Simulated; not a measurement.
# Pb2Tl4Hf2S8, r2SCAN: a self-consistent calculation at fixed positions

Program: an electronic-structure code (development build), plane waves with its own PAW datasets. The cell is a known structure type with other elements put in, at an estimated volume. It was generated, and needn't be a real material.

## Input

Lengths are in Å, energies in eV and positions fractional. Keys for the starting density, mixing and convergence are left out.

```yaml
crystal:
  lattice:
    - [0.0, 8.250641, 0.0]
    - [7.765653, -4.125321, 0.0]
    - [2.224518, 0.0, -6.416432]
  atoms:
    - { symbol: Pb, position: [0.62245, 0.0, 0.75] }
    - { symbol: Pb, position: [0.37755, 0.0, 0.25] }
    - { symbol: Tl, position: [0.62211, 0.4962, 0.77141] }
    - { symbol: Tl, position: [0.12591, 0.5038, 0.72859] }
    - { symbol: Tl, position: [0.37789, 0.5038, 0.22859] }
    - { symbol: Tl, position: [0.87409, 0.4962, 0.27141] }
    - { symbol: Hf, position: [0.12311, 0.0, 0.75] }
    - { symbol: Hf, position: [0.87689, 0.0, 0.25] }
    - { symbol: S, position: [0.20173, 0.19744, 0.99644] }
    - { symbol: S, position: [0.00429, 0.80256, 0.50356] }
    - { symbol: S, position: [0.79827, 0.80256, 0.00356] }
    - { symbol: S, position: [0.99571, 0.19744, 0.49644] }
    - { symbol: S, position: [0.45103, 0.21746, 0.5331] }
    - { symbol: S, position: [0.23357, 0.78254, 0.9669] }
    - { symbol: S, position: [0.54897, 0.78254, 0.4669] }
    - { symbol: S, position: [0.76643, 0.21746, 0.0331] }
kpoints:
  mp_grid: { grid: [3, 3, 3], shift: [0.0, 0.0, 0.5] }
magnetization:
  spin_polarized: false
scf:
  occupations: { method: fermi_dirac }
  lower_state_search: "off"
hamiltonian:
  pseudopotentials: { kind: paw }
  xc: r2scan
basis:
  ecutwfc: 500
```

## Result

- Free energy: -108405.4606 eV per cell, -6775.3413 eV per atom (its zero depends on the PAW datasets)
- Energy extrapolated to zero smearing: -108405.4606 eV per cell
- Valence electrons: 180
- k-points at the start of the run: 10
- Spin: not polarised

Electrons near each atom are the smooth valence density's integral over a sphere (radii in Å: Pb 1.40, Tl 1.40, Hf 1.40, S 1.32). The spheres may overlap, only waves up to 11 Å⁻¹ are summed, and the values aren't ionic charges.

| Atom | Electrons |
|---|---|
| Pb 1 | 11.85 |
| Pb 2 | 11.85 |
| Tl 3 | 11.17 |
| Tl 4 | 11.17 |
| Tl 5 | 11.17 |
| Tl 6 | 11.17 |
| Hf 7 | 23.75 |
| Hf 8 | 23.75 |
| S 9 | 5.37 |
| S 10 | 5.37 |
| S 11 | 5.37 |
| S 12 | 5.37 |
| S 13 | 5.32 |
| S 14 | 5.32 |
| S 15 | 5.32 |
| S 16 | 5.32 |

Long-wave Fourier components of the smooth valence density, as its integral over the cell times exp(-iG·r), in electrons:

| h k l | d, Å | Re | Im |
|---|---|---|---|
| 0 1 0 | 7.337 | 37.7 | 0.00 |
| 1 0 0 | 7.192 | 20.8 | 0.00 |
| 1 -1 0 | 7.192 | 20.8 | 0.00 |
| 1 0 1 | 5.222 | 18.0 | 0.00 |
| 1 -1 -1 | 5.222 | -18.0 | 0.00 |
| 1 0 -1 | 4.446 | -18.9 | 0.00 |
| 1 -1 1 | 4.446 | 18.9 | 0.00 |
| 1 1 0 | 4.208 | 16.7 | 0.00 |
| 1 -2 0 | 4.208 | 16.7 | 0.00 |
| 2 -1 0 | 4.125 | -0.94 | 0.00 |
| 1 1 1 | 4.086 | 18.6 | 0.00 |
| 1 -2 -1 | 4.086 | -18.6 | 0.00 |
| 0 2 0 | 3.669 | 65.4 | 0.00 |
| 2 0 0 | 3.596 | 1.95 | 0.00 |

This state isn't known to be the ground state.
